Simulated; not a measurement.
# LaCo2B2, PBE: a self-consistent calculation at fixed positions

Program: an electronic-structure code (development build), plane waves with its own PAW datasets. The cell is a slab in vacuum. It was generated, and needn't be a real material.

## Input

Lengths are in Å, energies in eV and positions fractional. Keys for the starting density, mixing and convergence are left out.

```yaml
crystal:
  lattice:
    - [8.089018, 0.0, 0.0]
    - [0.929186, -5.780349, 0.0]
    - [0.0, 0.0, 17.61567732]
  atoms:
    - { symbol: La, position: [0.180622, 0.110319, 0.51204208], spin: 0.0 }
    - { symbol: Co, position: [0.032573, 0.603313, 0.51747527], spin: 3.0 }
    - { symbol: Co, position: [0.351651, 0.550299, 0.48252473], spin: 3.0 }
    - { symbol: B, position: [0.850996, 0.34053, 0.50793743], spin: 0.0 }
    - { symbol: B, position: [0.522807, 0.805576, 0.48392671], spin: 0.0 }
kpoints:
  mp_grid: { grid: [3, 3, 1], shift: [0.5, 0.0, 0.0] }
magnetization:
  spin_polarized: true
scf:
  occupations: { method: fermi_dirac }
hamiltonian:
  pseudopotentials: { kind: paw }
  xc: pbe
efield:
  axis: 3
  dipole_correction: true
basis:
  ecutwfc: 420
```

## Result

- Free energy: -16801.1720 eV per cell, -3360.2344 eV per atom (its zero depends on the PAW datasets)
- Energy extrapolated to zero smearing: -16801.0510 eV per cell
- Valence electrons: 51
- k-points at the start of the run: 5
- Spin: collinear
- Total spin moment of the cell: about 1.3 μB

Electrons near each atom are the smooth valence density's integral over a sphere (radii in Å: La 1.40, Co 1.39, B 1.15). The spheres may overlap, only waves up to 11 Å⁻¹ are summed, and the values aren't ionic charges. The spin moments are the program's own, from other spheres that don't overlap.

| Atom | Electrons | Spin moment, μB |
|---|---|---|
| La 1 | 8.14 | -0.21 |
| Co 2 | 16.12 | 1.58 |
| Co 3 | 16.11 | 1.60 |
| B 4 | 2.10 | -0.33 |
| B 5 | 2.09 | -0.31 |

Long-wave Fourier components of the smooth valence density, as its integral over the cell times exp(-iG·r), in electrons:

| h k l | d, Å | Re | Im |
|---|---|---|---|
| 0 0 1 | 17.616 | -49.9 | 0.62 |
| 0 0 2 | 8.808 | 46.7 | -1.14 |
| 1 0 0 | 7.987 | 8.93 | -21.8 |
| 1 0 1 | 7.274 | -9.29 | 24.8 |
| 1 0 -1 | 7.274 | -8.23 | 18.0 |
| 1 0 2 | 5.916 | 9.33 | -26.6 |
| 1 0 -2 | 5.916 | 7.20 | -13.8 |
| 0 0 3 | 5.872 | -42.1 | 1.49 |
| 0 1 0 | 5.780 | -21.7 | 9.47 |
| 0 1 1 | 5.492 | 21.7 | -8.89 |
| 0 1 -1 | 5.492 | 21.3 | -9.84 |
| 1 1 0 | 5.081 | 0.32 | 9.28 |
| 1 1 1 | 4.882 | -0.23 | -11.6 |
| 1 1 -1 | 4.882 | -0.45 | -6.88 |

This state isn't known to be the ground state.
